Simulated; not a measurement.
# Ba2Br2F2Ge2Tl2Nd2, r2SCAN: a self-consistent calculation at fixed positions

Program: an electronic-structure code (development build), plane waves with its own PAW datasets. The cell is a stack of two films. It was generated, and needn't be a real material.

## Input

Lengths are in Å, energies in eV and positions fractional. Keys for the starting density, mixing and convergence are left out.

```yaml
crystal:
  lattice:
    - [4.648749, -0.016166, -0.013697]
    - [0.027358, -7.976495, -0.084298]
    - [-0.027936, 0.10159, 9.502072]
  atoms:
    - { symbol: Ba, position: [0.306091, 0.852577, 0.332762] }
    - { symbol: Ba, position: [0.796722, 0.515795, 0.101536] }
    - { symbol: Br, position: [0.312158, 0.365403, 0.364785] }
    - { symbol: Br, position: [0.769337, 0.038053, 0.102242] }
    - { symbol: F, position: [0.297803, 0.653052, 0.120054] }
    - { symbol: F, position: [0.837592, 0.679739, 0.34445] }
    - { symbol: Ge, position: [0.261912, 0.184926, 0.886491] }
    - { symbol: Ge, position: [0.188304, 0.65888, 0.537343] }
    - { symbol: Tl, position: [0.241793, 0.691675, 0.844504] }
    - { symbol: Tl, position: [0.301048, 0.185562, 0.542414] }
    - { symbol: Nd, position: [0.759246, 0.918804, 0.730904] }
    - { symbol: Nd, position: [0.699616, 0.433269, 0.721718] }
kpoints:
  mp_grid: { grid: [4, 3, 2], shift: [0.5, 0.5, 0.5] }
magnetization:
  spin_polarized: false
scf:
  occupations: { method: fermi_dirac, width: 0.0723 }
  lower_state_search: standard
hamiltonian:
  pseudopotentials: { kind: paw }
  xc: r2scan
basis:
  ecutwfc: 500
```

## Result

- Free energy: -65347.9544 eV per cell, -5445.6629 eV per atom (its zero depends on the PAW datasets)
- Energy extrapolated to zero smearing: -65347.6954 eV per cell
- Valence electrons: 130
- k-points at the start of the run: 12
- Spin: not polarised

Electrons near each atom are the smooth valence density's integral over a sphere (radii in Å: Ba 1.40, Br 1.40, F 0.96, Ge 1.40, Tl 1.40, Nd 1.40). The spheres may overlap, only waves up to 11 Å⁻¹ are summed, and the values aren't ionic charges.

| Atom | Electrons |
|---|---|
| Ba 1 | 7.48 |
| Ba 2 | 7.33 |
| Br 3 | 6.35 |
| Br 4 | 6.05 |
| F 5 | 6.74 |
| F 6 | 6.71 |
| Ge 7 | 12.56 |
| Ge 8 | 12.87 |
| Tl 9 | 11.38 |
| Tl 10 | 11.58 |
| Nd 11 | 11.41 |
| Nd 12 | 11.47 |

Long-wave Fourier components of the smooth valence density, as its integral over the cell times exp(-iG·r), in electrons:

| h k l | d, Å | Re | Im |
|---|---|---|---|
| 0 0 1 | 9.500 | -6.77 | 18.5 |
| 0 1 0 | 7.975 | -10.0 | 13.3 |
| 0 1 -1 | 6.173 | -6.18 | -7.69 |
| 0 1 1 | 6.045 | 11.1 | 0.51 |
| 0 0 2 | 4.750 | -4.52 | 3.78 |
| 1 0 0 | 4.649 | -1.63 | -22.9 |
| 1 0 -1 | 4.185 | -1.75 | 10.0 |
| 1 0 1 | 4.166 | 0.26 | 6.06 |
| 0 1 -2 | 4.120 | -2.31 | -12.9 |
| 0 1 2 | 4.043 | 0.07 | -2.59 |
| 1 1 0 | 4.028 | -2.51 | 11.1 |
| 1 -1 0 | 4.004 | -1.99 | -8.81 |
| 0 2 0 | 3.987 | -13.8 | -21.4 |
| 1 1 -1 | 3.730 | 8.29 | -9.37 |

This state isn't known to be the ground state.
